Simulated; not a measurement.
# Zn5Y, a composed functional: a self-consistent calculation at fixed positions

Program: an electronic-structure code (development build), plane waves with its own PAW datasets. The cell is strained, with displaced atoms. It was generated, and needn't be a real material.

## Input

Lengths are in Å, energies in eV and positions fractional. Keys for the starting density, mixing and convergence are left out.

```yaml
crystal:
  lattice:
    - [2.673234, 4.55956, -0.023544]
    - [-2.63207, 4.535794, 0.077697]
    - [-0.085562, 0.026423, 4.362206]
  atoms:
    - { symbol: Zn, position: [0.561695, 0.487099, 0.549015] }
    - { symbol: Zn, position: [0.554855, 0.93417, 0.471643] }
    - { symbol: Zn, position: [0.922083, 0.481406, 0.473114] }
    - { symbol: Zn, position: [0.266703, 0.343597, 0.914643] }
    - { symbol: Zn, position: [0.721607, 0.660013, 0.035252] }
    - { symbol: "Y", position: [0.005332, 0.929774, 0.969881] }
kpoints:
  mp_grid: { grid: [4, 4, 4], shift: [0.5, 0.5, 0.0] }
magnetization:
  spin_polarized: false
scf:
  occupations: { method: fermi_dirac, width: 0.0102 }
  lower_state_search: "off"
hamiltonian:
  pseudopotentials: { kind: paw }
  xc: { exchange: r2scan, correlation: pbe }
basis:
  ecutwfc: 500
```

## Result

- Free energy: -20482.3702 eV per cell, -3413.7284 eV per atom (its zero depends on the PAW datasets)
- Energy extrapolated to zero smearing: -20482.3697 eV per cell
- Valence electrons: 71
- k-points at the start of the run: 32
- Spin: not polarised

Electrons near each atom are the smooth valence density's integral over a sphere (radii in Å: Zn 1.40, Y 1.40). The spheres may overlap, only waves up to 11 Å⁻¹ are summed, and the values aren't ionic charges.

| Atom | Electrons |
|---|---|
| Zn 1 | 11.86 |
| Zn 2 | 11.58 |
| Zn 3 | 12.22 |
| Zn 4 | 11.38 |
| Zn 5 | 11.82 |
| Y 6 | 8.86 |

Long-wave Fourier components of the smooth valence density, as its integral over the cell times exp(-iG·r), in electrons:

| h k l | d, Å | Re | Im |
|---|---|---|---|
| 1 0 0 | 4.599 | -5.22 | 11.7 |
| 0 1 0 | 4.562 | -15.1 | 5.46 |
| 1 1 0 | 4.547 | -17.0 | -6.84 |
| 0 0 1 | 4.359 | -3.72 | 3.88 |
| 0 1 1 | 3.216 | 10.8 | -1.56 |
| 1 0 -1 | 3.208 | 4.76 | -8.09 |
| 1 1 1 | 3.166 | -4.11 | 13.5 |
| 1 1 -1 | 3.128 | 5.22 | 4.98 |
| 1 0 1 | 3.122 | 17.7 | -10.7 |
| 0 1 -1 | 3.091 | -0.52 | 4.54 |
| 1 -1 0 | 2.651 | 12.1 | -2.33 |
| 2 1 0 | 2.642 | 13.9 | -1.73 |
| 1 2 0 | 2.621 | 9.16 | 6.64 |
| 1 -1 -1 | 2.305 | 21.1 | -6.89 |

This state isn't known to be the ground state.
